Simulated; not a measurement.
# YF4, r2SCAN: a self-consistent calculation at fixed positions

Program: an electronic-structure code (development build), plane waves with its own PAW datasets. The system is an isolated atom, molecule or cluster in a periodic box.

## Input

Lengths are in Å, energies in eV and positions fractional. Keys for the starting density, mixing and convergence are left out.

```yaml
crystal:
  lattice:
    - [13.544547, 0.0, 0.0]
    - [0.0, 13.611475, 0.0]
    - [0.0, 0.0, 13.614593]
  atoms:
    - { symbol: "Y", position: [0.508033872, 0.521597129, 0.516574006] }
    - { symbol: F, position: [0.619428035, 0.621299294, 0.590607369] }
    - { symbol: F, position: [0.380571965, 0.491507676, 0.62138605] }
    - { symbol: F, position: [0.581488656, 0.378700706, 0.472339153] }
    - { symbol: F, position: [0.443629822, 0.599579851, 0.37861395] }
kpoints:
  mp_grid: { grid: [1, 1, 1], shift: [0.0, 0.0, 0.0] }
magnetization:
  spin_polarized: true
scf:
  occupations: { method: methfessel_paxton, width: 0.0851 }
hamiltonian:
  pseudopotentials: { kind: paw }
  xc: r2scan
basis:
  ecutwfc: 500
```

## Result

- Free energy: -7099.7250 eV per cell, -1419.9450 eV per atom (its zero depends on the PAW datasets)
- Energy extrapolated to zero smearing: -7099.7192 eV per cell
- Valence electrons: 39
- k-points at the start of the run: 1
- Spin: collinear
- Total spin moment of the cell: about -0.1 μB

Electrons near each atom are the smooth valence density's integral over a sphere (radii in Å: Y 1.40, F 0.96). The spheres may overlap, only waves up to 11 Å⁻¹ are summed, and the values aren't ionic charges. The spin moments are the program's own, from other spheres that don't overlap.

| Atom | Electrons | Spin moment, μB |
|---|---|---|
| Y 1 | 8.60 | 0.00 |
| F 2 | 6.59 | 0.23 |
| F 3 | 6.58 | -0.24 |
| F 4 | 6.59 | 0.22 |
| F 5 | 6.56 | -0.30 |

Long-wave Fourier components of the smooth valence density, as its integral over the cell times exp(-iG·r), in electrons:

| h k l | d, Å | Re | Im |
|---|---|---|---|
| 0 0 1 | 13.615 | -32.9 | 3.63 |
| 0 1 0 | 13.611 | -32.7 | 5.10 |
| 1 0 0 | 13.544 | -32.9 | 1.52 |
| 0 1 1 | 9.626 | 27.1 | -6.99 |
| 0 1 -1 | 9.626 | 28.1 | 0.52 |
| 1 0 1 | 9.602 | 27.6 | -4.36 |
| 1 0 -1 | 9.602 | 28.4 | -1.04 |
| 1 1 0 | 9.601 | 27.9 | -3.78 |
| 1 -1 0 | 9.601 | 27.6 | 4.51 |
| 1 1 1 | 7.846 | -24.5 | 2.10 |
| 1 1 -1 | 7.846 | -23.4 | 4.87 |
| 1 -1 1 | 7.846 | -23.6 | 3.73 |
| 1 -1 -1 | 7.846 | -22.9 | -7.01 |
| 0 0 2 | 6.807 | 18.2 | -5.69 |

This state isn't known to be the ground state.
